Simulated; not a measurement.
# Tl2Br8Zr2, r2SCAN with spin-orbit coupling: a self-consistent calculation at fixed positions

Program: an electronic-structure code (development build), plane waves with its own PAW datasets. The cell is a known structure type with other elements put in, then strained and with its atoms displaced. It was generated, and needn't be a real material.

## Input

Lengths are in Å, energies in eV and positions fractional. Keys for the starting density, mixing and convergence are left out.

```yaml
crystal:
  lattice:
    - [-0.052456, 6.784082, -0.050419]
    - [6.869426, -0.052456, 0.009319]
    - [3.398123, 3.421876, -7.21053]
  atoms:
    - { symbol: Tl, position: [0.373526, 0.128781, 0.743488] }
    - { symbol: Tl, position: [0.614581, 0.894957, 0.245139] }
    - { symbol: Br, position: [0.705436, 0.348577, 0.584175] }
    - { symbol: Br, position: [0.86643, 0.712389, 0.078125] }
    - { symbol: Br, position: [0.225114, 0.040596, 0.582738] }
    - { symbol: Br, position: [0.536759, 0.180558, 0.083916] }
    - { symbol: Br, position: [0.279051, 0.635468, 0.417202] }
    - { symbol: Br, position: [0.10145, 0.270579, 0.94087] }
    - { symbol: Br, position: [0.778456, 0.952672, 0.423372] }
    - { symbol: Br, position: [0.434791, 0.752298, 0.938389] }
    - { symbol: Zr, position: [0.890408, 0.66503, 0.743067] }
    - { symbol: Zr, position: [0.136055, 0.374282, 0.24793] }
kpoints:
  mp_grid: { grid: [3, 3, 3], shift: [0.0, 0.0, 0.5] }
magnetization:
  noncollinear: true
  spin_orbit: true
scf:
  occupations: { method: gaussian, width: 0.0592 }
hamiltonian:
  pseudopotentials: { kind: paw_fr }
  xc: r2scan
basis:
  ecutwfc: 500
```

## Result

- Free energy: -53545.2335 eV per cell, -4462.1028 eV per atom (its zero depends on the PAW datasets)
- Energy extrapolated to zero smearing: -53545.2215 eV per cell
- Valence electrons: 106
- k-points at the start of the run: 14
- Spin: spinor wavefunctions, with every site's spin moment under 0.01 μB

Electrons near each atom are the smooth valence density's integral over a sphere (radii in Å: Tl 1.40, Br 1.40, Zr 1.40). The spheres may overlap, only waves up to 11 Å⁻¹ are summed, and the values aren't ionic charges.

| Atom | Electrons |
|---|---|
| Tl 1 | 11.90 |
| Tl 2 | 12.00 |
| Br 3 | 6.35 |
| Br 4 | 6.20 |
| Br 5 | 6.39 |
| Br 6 | 6.51 |
| Br 7 | 6.25 |
| Br 8 | 6.20 |
| Br 9 | 6.26 |
| Br 10 | 6.17 |
| Zr 11 | 9.76 |
| Zr 12 | 9.75 |

Long-wave Fourier components of the smooth valence density, as its integral over the cell times exp(-iG·r), in electrons:

| h k l | d, Å | Re | Im |
|---|---|---|---|
| 0 0 1 | 7.189 | 0.35 | -1.16 |
| 0 1 0 | 6.204 | 8.61 | 0.60 |
| 0 1 1 | 6.192 | 2.02 | 1.02 |
| 1 0 1 | 6.171 | 4.42 | 1.81 |
| 1 0 0 | 6.099 | -4.95 | -2.01 |
| 1 -1 0 | 4.864 | -1.32 | 0.65 |
| 1 1 1 | 4.790 | -1.20 | 0.46 |
| 1 -1 1 | 4.053 | 35.1 | 4.95 |
| 1 -1 -1 | 4.005 | -31.9 | -0.59 |
| 1 1 2 | 4.003 | 32.2 | -0.36 |
| 1 1 0 | 3.970 | -31.2 | 3.72 |
| 1 0 2 | 3.943 | 7.46 | 2.21 |
| 0 1 -1 | 3.935 | -6.33 | -0.01 |
| 0 1 2 | 3.926 | -9.38 | -1.63 |

A later search on this cell and these settings reached a lower state, so the state above isn't the ground state.
